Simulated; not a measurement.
# Cd3Ca, BLYP: a self-consistent calculation at fixed positions

Program: an electronic-structure code (development build), plane waves with its own PAW datasets. The cell is a known structure type with other elements put in, then strained and with its atoms displaced. It was generated, and needn't be a real material.

## Input

Lengths are in Å, energies in eV and positions fractional. Keys for the starting density, mixing and convergence are left out.

```yaml
crystal:
  lattice:
    - [4.611932, 0.11206, -0.093732]
    - [0.11206, 4.60784, 0.033518]
    - [-0.093732, 0.033518, 4.507094]
  atoms:
    - { symbol: Cd, position: [0.957931, 0.503312, 0.468627] }
    - { symbol: Cd, position: [0.491439, 0.943143, 0.463878] }
    - { symbol: Cd, position: [0.448978, 0.56318, 0.988793] }
    - { symbol: Ca, position: [0.983349, 0.05846, 0.019116] }
kpoints:
  mp_grid: { grid: [4, 4, 4], shift: [0.5, 0.5, 0.0] }
magnetization:
  spin_polarized: false
scf:
  occupations: { method: fermi_dirac }
  lower_state_search: "off"
hamiltonian:
  pseudopotentials: { kind: paw }
  xc: blyp
basis:
  ecutwfc: 420
```

## Result

- Free energy: -26633.3934 eV per cell, -6658.3484 eV per atom (its zero depends on the PAW datasets)
- Energy extrapolated to zero smearing: -26633.3597 eV per cell
- Valence electrons: 70
- k-points at the start of the run: 32
- Spin: not polarised

Electrons near each atom are the smooth valence density's integral over a sphere (radii in Å: Cd 1.40, Ca 1.40). The spheres may overlap, only waves up to 11 Å⁻¹ are summed, and the values aren't ionic charges.

| Atom | Electrons |
|---|---|
| Cd 1 | 18.81 |
| Cd 2 | 18.83 |
| Cd 3 | 18.82 |
| Ca 4 | 8.52 |

Long-wave Fourier components of the smooth valence density, as its integral over the cell times exp(-iG·r), in electrons:

| h k l | d, Å | Re | Im |
|---|---|---|---|
| 1 0 0 | 4.605 | -8.97 | -1.03 |
| 0 1 0 | 4.603 | -9.48 | 9.90 |
| 0 0 1 | 4.504 | -8.55 | -6.70 |
| 1 1 0 | 3.338 | -6.94 | -11.9 |
| 1 0 -1 | 3.289 | -8.18 | -5.61 |
| 0 1 1 | 3.246 | -6.05 | -3.55 |
| 0 1 -1 | 3.193 | -7.05 | 0.07 |
| 1 -1 0 | 3.179 | -11.0 | 12.1 |
| 1 0 1 | 3.155 | -6.14 | -7.76 |
| 1 1 -1 | 2.706 | 42.1 | 0.30 |
| 1 1 1 | 2.659 | 37.9 | 10.6 |
| 1 -1 -1 | 2.647 | 36.7 | 5.03 |
| 1 -1 1 | 2.549 | 35.2 | 14.7 |
| 2 0 0 | 2.302 | 32.9 | 13.9 |

This state isn't known to be the ground state.
